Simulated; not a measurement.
# Nd4Rh4As4O4, a composed functional: a self-consistent calculation at fixed positions

Program: an electronic-structure code (development build), plane waves with its own PAW datasets. The cell is a slab in vacuum. It was generated, and needn't be a real material.

## Input

Lengths are in Å, energies in eV and positions fractional. Keys for the starting density, mixing and convergence are left out.

```yaml
crystal:
  lattice:
    - [5.68558, 0.0, 0.0]
    - [-0.131024, 8.970666, 0.0]
    - [0.0, 0.0, 13.570599]
  atoms:
    - { symbol: Nd, position: [0.340348, 0.130744, 0.156424] }
    - { symbol: Nd, position: [0.839228, 0.12952, 0.368048] }
    - { symbol: Nd, position: [0.872835, 0.85452, 0.154176] }
    - { symbol: Nd, position: [0.358465, 0.84559, 0.375405] }
    - { symbol: Rh, position: [0.122293, 0.50598, 0.044499] }
    - { symbol: Rh, position: [0.618658, 0.501593, 0.262114] }
    - { symbol: Rh, position: [0.614637, 0.494128, 0.060633] }
    - { symbol: Rh, position: [0.118949, 0.514676, 0.266301] }
    - { symbol: As, position: [0.370628, 0.671831, 0.159382] }
    - { symbol: As, position: [0.866102, 0.678472, 0.370257] }
    - { symbol: As, position: [0.857594, 0.36204, 0.165116] }
    - { symbol: As, position: [0.351417, 0.321596, 0.361269] }
    - { symbol: O, position: [0.116695, 0.006958, 0.054709] }
    - { symbol: O, position: [0.630115, 0.986159, 0.27267] }
    - { symbol: O, position: [0.640959, 0.997861, 0.061003] }
    - { symbol: O, position: [0.139059, 0.986267, 0.262429] }
kpoints:
  mp_grid: { grid: [3, 2, 1], shift: [0.0, 0.5, 0.0] }
magnetization:
  spin_polarized: false
scf:
  occupations: { method: fermi_dirac }
  lower_state_search: "off"
hamiltonian:
  pseudopotentials: { kind: paw }
  xc: { exchange: { slater: 0.29, pbe: 0.71 }, correlation: vwn5 }
basis:
  ecutwfc: 420
```

## Result

- Free energy: -76632.7876 eV per cell, -4789.5492 eV per atom (its zero depends on the PAW datasets)
- Energy extrapolated to zero smearing: -76631.5320 eV per cell
- Valence electrons: 208
- k-points at the start of the run: 3
- Spin: not polarised

Electrons near each atom are the smooth valence density's integral over a sphere (radii in Å: Nd 1.40, Rh 1.40, As 1.40, O 0.95). The spheres may overlap, only waves up to 11 Å⁻¹ are summed, and the values aren't ionic charges.

| Atom | Electrons |
|---|---|
| Nd 1 | 11.56 |
| Nd 2 | 11.56 |
| Nd 3 | 11.53 |
| Nd 4 | 11.52 |
| Rh 5 | 16.01 |
| Rh 6 | 16.39 |
| Rh 7 | 16.19 |
| Rh 8 | 16.32 |
| As 9 | 14.19 |
| As 10 | 14.01 |
| As 11 | 14.48 |
| As 12 | 13.97 |
| O 13 | 5.51 |
| O 14 | 5.67 |
| O 15 | 5.47 |
| O 16 | 5.67 |

Long-wave Fourier components of the smooth valence density, as the integral over the cell of the density times exp(-iG·r), in electrons:

| h k l | d, Å | Re | Im |
|---|---|---|---|
| 0 0 1 | 13.571 | 30.8 | -148 |
| 0 1 0 | 8.971 | -37.0 | 6.17 |
| 0 1 1 | 7.483 | -14.1 | 24.0 |
| 0 1 -1 | 7.483 | -22.7 | -24.7 |
| 0 0 2 | 6.785 | -34.0 | -13.8 |
| 1 0 0 | 5.685 | 0.70 | -0.81 |
| 0 1 2 | 5.412 | 5.90 | 9.60 |
| 0 1 -2 | 5.412 | 4.95 | -10.6 |
| 1 0 1 | 5.244 | 1.15 | -0.30 |
| 1 0 -1 | 5.244 | 0.42 | -1.71 |
| 1 -1 0 | 4.834 | 0.42 | -3.44 |
| 1 1 0 | 4.771 | -0.15 | 1.86 |
| 1 -1 1 | 4.554 | -7.21 | 3.12 |
| 1 -1 -1 | 4.554 | -0.34 | 3.78 |

This state isn't known to be the ground state. Spin polarisation was switched off, and a magnetic state may lie much lower.
